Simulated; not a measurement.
# Ag4Lu, r2SCAN: a self-consistent calculation at fixed positions

Program: an electronic-structure code (development build), plane waves with its own PAW datasets. The cell is a known structure type with other elements put in, at an estimated volume, with no exact symmetry. It was generated, and needn't be a real material.

## Input

Lengths are in Å, energies in eV and positions fractional. Keys for the starting density, mixing and convergence are left out.

```yaml
crystal:
  lattice:
    - [-0.01279758, -0.02178804, 4.33605202]
    - [3.5109705, -3.42882623, 2.17523613]
    - [3.52823238, 3.43328951, -2.19576459]
  atoms:
    - { symbol: Ag, position: [0.376859, 0.804623, 0.602259] }
    - { symbol: Ag, position: [0.235231, 0.3851, 0.795733] }
    - { symbol: Ag, position: [0.592554, 0.199891, 0.401515] }
    - { symbol: Ag, position: [0.819297, 0.607514, 0.210149] }
    - { symbol: Lu, position: [0.994331, 0.0105, 0.003437] }
kpoints:
  mp_grid: { grid: [5, 4, 4], shift: [0.0, 0.0, 0.0] }
magnetization:
  spin_polarized: false
scf:
  occupations: { method: tetrahedron }
  lower_state_search: "off"
hamiltonian:
  pseudopotentials: { kind: paw }
  xc: r2scan
basis:
  ecutwfc: 500
```

## Result

- Free energy: -45160.0828 eV per cell, -9032.0166 eV per atom (its zero depends on the PAW datasets)
- Valence electrons: 101
- k-points at the start of the run: 42
- Spin: not polarised

Electrons near each atom are the smooth valence density's integral over a sphere (radii in Å: Ag 1.40, Lu 1.40). The spheres may overlap, only waves up to 11 Å⁻¹ are summed, and the values aren't ionic charges.

| Atom | Electrons |
|---|---|
| Ag 1 | 18.04 |
| Ag 2 | 18.04 |
| Ag 3 | 18.05 |
| Ag 4 | 18.03 |
| Lu 5 | 22.74 |

Long-wave Fourier components of the smooth valence density, as its integral over the cell times exp(-iG·r), in electrons:

| h k l | d, Å | Re | Im |
|---|---|---|---|
| 0 0 1 | 4.909 | 3.64 | -0.31 |
| 0 1 0 | 4.902 | 6.81 | -2.12 |
| 1 0 -1 | 3.701 | 1.86 | 5.69 |
| 1 1 0 | 3.682 | 5.39 | 3.72 |
| 1 1 -1 | 3.679 | 4.66 | -3.65 |
| 1 0 0 | 3.645 | 4.01 | -2.74 |
| 0 1 1 | 3.520 | 7.23 | -0.98 |
| 0 1 -1 | 3.420 | 3.78 | -1.80 |
| 1 0 -2 | 2.550 | 7.62 | 4.30 |
| 1 -1 -1 | 2.537 | 58.3 | 0.77 |
| 1 2 0 | 2.536 | 58.8 | -2.71 |
| 1 1 1 | 2.527 | 4.86 | 2.43 |
| 1 1 -2 | 2.524 | 58.6 | 0.08 |
| 1 2 -1 | 2.516 | 5.66 | -3.35 |

This state isn't known to be the ground state.
